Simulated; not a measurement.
# HgC4F6, a composed functional: a self-consistent calculation at fixed positions

Program: an electronic-structure code (development build), plane waves with its own PAW datasets. The cell is strained, with displaced atoms. It was generated, and needn't be a real material.

## Input

Lengths are in Å, energies in eV and positions fractional. Keys for the starting density, mixing and convergence are left out.

```yaml
crystal:
  lattice:
    - [4.932013, -0.000147, 1.0e-05]
    - [-1.683445, 5.451539, -4.6e-05]
    - [-2.105101, -2.325402, 5.53648]
  atoms:
    - { symbol: Hg, position: [0.015849, 0.00087, 0.001889] }
    - { symbol: C, position: [0.21428, 0.135232, 0.815811] }
    - { symbol: C, position: [0.769587, 0.863881, 0.195018] }
    - { symbol: F, position: [0.359281, 0.022216, 0.738034] }
    - { symbol: F, position: [0.604313, 0.972306, 0.243505] }
    - { symbol: C, position: [0.201501, 0.310459, 0.743231] }
    - { symbol: C, position: [0.800164, 0.671658, 0.246668] }
    - { symbol: F, position: [0.325518, 0.402034, 0.620324] }
    - { symbol: F, position: [0.678821, 0.585823, 0.379917] }
    - { symbol: F, position: [0.038332, 0.452999, 0.76668] }
    - { symbol: F, position: [0.970663, 0.527319, 0.21392] }
kpoints:
  mp_grid: { grid: [4, 4, 3], shift: [0.0, 0.5, 0.0] }
magnetization:
  spin_polarized: false
scf:
  occupations: { method: gaussian, width: 0.2957 }
  lower_state_search: "off"
hamiltonian:
  pseudopotentials: { kind: paw }
  xc: { exchange: r2scan, correlation: pbe }
basis:
  ecutwfc: 500
```

## Result

- Free energy: -19681.1633 eV per cell, -1789.1967 eV per atom (its zero depends on the PAW datasets)
- Energy extrapolated to zero smearing: -19681.1633 eV per cell
- Valence electrons: 78
- k-points at the start of the run: 24
- Spin: not polarised

Electrons near each atom are the smooth valence density's integral over a sphere (radii in Å: Hg 1.40, C 1.06, F 0.96). The spheres may overlap, only waves up to 11 Å⁻¹ are summed, and the values aren't ionic charges.

| Atom | Electrons |
|---|---|
| Hg 1 | 18.91 |
| C 2 | 5.82 |
| C 3 | 5.56 |
| F 4 | 7.05 |
| F 5 | 7.03 |
| C 6 | 6.11 |
| C 7 | 5.61 |
| F 8 | 6.99 |
| F 9 | 6.94 |
| F 10 | 6.93 |
| F 11 | 6.86 |

Long-wave Fourier components of the smooth valence density, as its integral over the cell times exp(-iG·r), in electrons:

| h k l | d, Å | Re | Im |
|---|---|---|---|
| 0 0 1 | 5.537 | 12.0 | -0.12 |
| 0 1 0 | 5.026 | 7.74 | -1.19 |
| 0 1 -1 | 4.747 | 3.75 | 0.03 |
| 1 0 -1 | 4.428 | -7.54 | -1.99 |
| 1 0 0 | 4.236 | 16.0 | -2.77 |
| 1 -1 0 | 4.211 | 17.0 | -1.74 |
| 1 -1 -1 | 3.546 | 7.54 | -2.13 |
| 1 -1 1 | 3.186 | 5.62 | 0.89 |
| 0 1 1 | 3.162 | 34.8 | 0.60 |
| 1 1 -1 | 3.136 | 8.93 | -1.71 |
| 1 0 -2 | 2.994 | 14.1 | 0.21 |
| 0 1 -2 | 2.956 | 13.3 | 0.64 |
| 1 0 1 | 2.821 | 40.6 | 0.12 |
| 0 0 2 | 2.768 | -14.4 | -2.66 |

This state isn't known to be the ground state.
